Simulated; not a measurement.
# Ca4Si4Tl4, PBE: a self-consistent calculation at fixed positions

Program: an electronic-structure code (development build), plane waves with its own PAW datasets. The cell is a known structure type with other elements put in, at an estimated volume. It was generated, and needn't be a real material.

## Input

Lengths are in Å, energies in eV and positions fractional. Keys for the starting density, mixing and convergence are left out.

```yaml
crystal:
  lattice:
    - [7.995006, 0.0, 0.0]
    - [0.0, 4.735056, 0.0]
    - [0.0, 0.0, 8.893097]
  atoms:
    - { symbol: Ca, position: [0.01945, 0.25, 0.68077] }
    - { symbol: Ca, position: [0.48055, 0.75, 0.18077] }
    - { symbol: Ca, position: [0.51945, 0.25, 0.81923] }
    - { symbol: Ca, position: [0.98055, 0.75, 0.31923] }
    - { symbol: Si, position: [0.27073, 0.25, 0.38565] }
    - { symbol: Si, position: [0.22927, 0.75, 0.88565] }
    - { symbol: Si, position: [0.77073, 0.25, 0.11435] }
    - { symbol: Si, position: [0.72927, 0.75, 0.61435] }
    - { symbol: Tl, position: [0.14423, 0.25, 0.06378] }
    - { symbol: Tl, position: [0.35577, 0.75, 0.56378] }
    - { symbol: Tl, position: [0.64423, 0.25, 0.43622] }
    - { symbol: Tl, position: [0.85577, 0.75, 0.93622] }
kpoints:
  mp_grid: { grid: [3, 4, 2], shift: [0.0, 0.0, 0.0] }
magnetization:
  spin_polarized: false
scf:
  occupations: { method: fermi_dirac, width: 0.0321 }
  lower_state_search: "off"
hamiltonian:
  pseudopotentials: { kind: paw }
  xc: pbe
basis:
  ecutwfc: 420
```

## Result

- Free energy: -55588.7793 eV per cell, -4632.3983 eV per atom (its zero depends on the PAW datasets)
- Energy extrapolated to zero smearing: -55588.7719 eV per cell
- Valence electrons: 108
- k-points at the start of the run: 12
- Spin: not polarised

Electrons near each atom are the smooth valence density's integral over a sphere (radii in Å: Ca 1.40, Si 1.40, Tl 1.40). The spheres may overlap, only waves up to 11 Å⁻¹ are summed, and the values aren't ionic charges.

| Atom | Electrons |
|---|---|
| Ca 1 | 8.33 |
| Ca 2 | 8.33 |
| Ca 3 | 8.33 |
| Ca 4 | 8.33 |
| Si 5 | 2.99 |
| Si 6 | 2.99 |
| Si 7 | 2.99 |
| Si 8 | 2.99 |
| Tl 9 | 11.31 |
| Tl 10 | 11.31 |
| Tl 11 | 11.31 |
| Tl 12 | 11.31 |

Long-wave Fourier components of the smooth valence density, as its integral over the cell times exp(-iG·r), in electrons:

| h k l | d, Å | Re | Im |
|---|---|---|---|
| 1 0 1 | 5.946 | 12.1 | 0.00 |
| 1 0 -1 | 5.946 | 12.1 | 0.00 |
| 0 0 2 | 4.447 | 9.05 | 0.00 |
| 0 1 1 | 4.179 | 5.33 | 0.00 |
| 0 1 -1 | 4.179 | -5.33 | 0.00 |
| 2 0 0 | 3.998 | 10.2 | 0.00 |
| 1 0 2 | 3.886 | -14.7 | 0.00 |
| 1 0 -2 | 3.886 | 14.7 | 0.00 |
| 1 1 1 | 3.704 | -17.8 | 0.00 |
| 1 1 -1 | 3.704 | -17.8 | 0.00 |
| 1 -1 1 | 3.704 | 17.8 | 0.00 |
| 1 -1 -1 | 3.704 | 17.8 | 0.00 |
| 2 0 1 | 3.646 | -5.77 | 0.00 |
| 2 0 -1 | 3.646 | 5.77 | 0.00 |

This state isn't known to be the ground state.
